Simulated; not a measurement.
# ErO4Bi2Cl, a composed functional: a self-consistent calculation at fixed positions

Program: an electronic-structure code (development build), plane waves with its own PAW datasets. The cell is a slab in vacuum. It was generated, and needn't be a real material.

## Input

Lengths are in Å, energies in eV and positions fractional. Keys for the starting density, mixing and convergence are left out.

```yaml
crystal:
  lattice:
    - [3.850847, 0.0, 0.0]
    - [-0.013099, -3.833504, 0.0]
    - [0.0, 0.0, 20.901746]
  atoms:
    - { symbol: Er, position: [0.004825, 0.967447, 0.261316] }
    - { symbol: O, position: [0.014953, 0.488212, 0.193889] }
    - { symbol: O, position: [0.479548, 0.992034, 0.189189] }
    - { symbol: O, position: [0.010217, 0.501508, 0.32929] }
    - { symbol: O, position: [0.522371, 0.990981, 0.322952] }
    - { symbol: Bi, position: [0.503769, 0.505549, 0.1451] }
    - { symbol: Bi, position: [0.507133, 0.479788, 0.37803] }
    - { symbol: Cl, position: [0.984101, 0.000689, 0.053847] }
kpoints:
  mp_grid: { grid: [5, 5, 1], shift: [0.0, 0.0, 0.0] }
magnetization:
  spin_polarized: false
scf:
  occupations: { method: fermi_dirac, width: 0.0724 }
  lower_state_search: "off"
hamiltonian:
  pseudopotentials: { kind: paw }
  xc: { exchange: { rpbe: 0.7, b88: 0.3 }, correlation: vwn5 }
basis:
  ecutwfc: 420
```

## Result

- Free energy: -40636.0616 eV per cell, -5079.5077 eV per atom (its zero depends on the PAW datasets)
- Energy extrapolated to zero smearing: -40635.8759 eV per cell
- Valence electrons: 83
- k-points at the start of the run: 13
- Spin: not polarised

Electrons near each atom are the smooth valence density's integral over a sphere (radii in Å: Er 1.40, O 0.95, Bi 1.40, Cl 1.28). The spheres may overlap, only waves up to 11 Å⁻¹ are summed, and the values aren't ionic charges.

| Atom | Electrons |
|---|---|
| Er 1 | 20.08 |
| O 2 | 5.77 |
| O 3 | 5.79 |
| O 4 | 5.76 |
| O 5 | 5.74 |
| Bi 6 | 12.85 |
| Bi 7 | 12.83 |
| Cl 8 | 6.13 |

Long-wave Fourier components of the smooth valence density, as its integral over the cell times exp(-iG·r), in electrons:

| h k l | d, Å | Re | Im |
|---|---|---|---|
| 0 0 1 | 20.902 | 2.34 | -67.5 |
| 0 0 2 | 10.451 | -34.1 | 0.97 |
| 0 0 3 | 6.967 | 5.48 | 6.27 |
| 0 0 4 | 5.225 | -5.23 | -3.63 |
| 0 0 5 | 4.180 | 2.84 | 6.10 |
| 1 0 0 | 3.851 | 1.99 | -0.11 |
| 0 1 0 | 3.833 | 1.70 | 2.67 |
| 1 0 1 | 3.787 | 3.37 | -4.14 |
| 1 0 -1 | 3.787 | 4.51 | 3.61 |
| 0 1 1 | 3.771 | 7.53 | -3.00 |
| 0 1 -1 | 3.771 | 1.65 | 4.26 |
| 1 0 2 | 3.613 | -11.6 | 1.04 |
| 1 0 -2 | 3.613 | -9.82 | 1.71 |
| 0 1 2 | 3.599 | -9.90 | -4.75 |

This state isn't known to be the ground state.
